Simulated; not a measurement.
# O7In2Ge2, r2SCAN: a self-consistent calculation at fixed positions

Program: an electronic-structure code (development build), plane waves with its own PAW datasets. The cell is disordered. It was generated, and needn't be a real material.

## Input

Lengths are in Å, energies in eV and positions fractional. Keys for the starting density, mixing and convergence are left out.

```yaml
crystal:
  lattice:
    - [5.764508, -0.172638, -0.790125]
    - [0.246957, 5.275242, 0.958847]
    - [-0.337795, 0.659033, 4.839279]
  atoms:
    - { symbol: O, position: [0.519486, 0.206372, 0.048075] }
    - { symbol: O, position: [0.411762, 0.125435, 0.683249] }
    - { symbol: O, position: [0.663051, 0.3256, 0.552804] }
    - { symbol: O, position: [0.042375, 0.730833, 0.496009] }
    - { symbol: O, position: [0.800638, 0.35236, 0.219375] }
    - { symbol: O, position: [0.848431, 0.008581, 0.520979] }
    - { symbol: O, position: [0.214722, 0.031902, 0.364228] }
    - { symbol: In, position: [0.521203, 0.668636, 0.725924] }
    - { symbol: In, position: [0.226224, 0.518423, 0.18631] }
    - { symbol: Ge, position: [0.831989, 0.946814, 0.038731] }
    - { symbol: Ge, position: [0.068069, 0.298402, 0.72048] }
kpoints:
  mp_grid: { grid: [3, 4, 4], shift: [0.0, 0.5, 0.0] }
magnetization:
  spin_polarized: false
scf:
  occupations: { method: fermi_dirac }
  lower_state_search: "off"
hamiltonian:
  pseudopotentials: { kind: paw }
  xc: r2scan
basis:
  ecutwfc: 500
```

## Result

- Free energy: -23784.4229 eV per cell, -2162.2203 eV per atom (its zero depends on the PAW datasets)
- Energy extrapolated to zero smearing: -23784.3256 eV per cell
- Valence electrons: 96
- k-points at the start of the run: 24
- Spin: not polarised

Electrons near each atom are the smooth valence density's integral over a sphere (radii in Å: O 0.95, In 1.40, Ge 1.40). The spheres may overlap, only waves up to 11 Å⁻¹ are summed, and the values aren't ionic charges.

| Atom | Electrons |
|---|---|
| O 1 | 5.39 |
| O 2 | 5.39 |
| O 3 | 5.40 |
| O 4 | 5.44 |
| O 5 | 5.37 |
| O 6 | 5.39 |
| O 7 | 5.39 |
| In 8 | 11.18 |
| In 9 | 11.31 |
| Ge 10 | 12.54 |
| Ge 11 | 12.67 |

Long-wave Fourier components of the smooth valence density, as its integral over the cell times exp(-iG·r), in electrons:

| h k l | d, Å | Re | Im |
|---|---|---|---|
| 1 0 0 | 5.686 | 6.50 | 1.68 |
| 0 1 0 | 5.101 | 1.95 | -11.4 |
| 0 0 1 | 4.553 | -3.48 | 5.48 |
| 0 1 1 | 4.086 | 4.41 | 1.04 |
| 1 0 -1 | 3.996 | -2.17 | 12.4 |
| 1 1 0 | 3.914 | 3.86 | 9.37 |
| 1 -1 0 | 3.690 | 4.82 | 13.1 |
| 1 -1 -1 | 3.572 | 12.8 | 2.90 |
| 1 0 1 | 3.232 | -3.97 | -0.98 |
| 1 1 1 | 3.111 | 12.9 | 4.33 |
| 0 1 -1 | 2.969 | -1.32 | 0.79 |
| 1 1 -1 | 2.843 | -18.8 | 19.6 |
| 2 0 0 | 2.843 | 0.49 | -1.56 |
| 2 0 -1 | 2.684 | -11.3 | -15.6 |

This state isn't known to be the ground state.
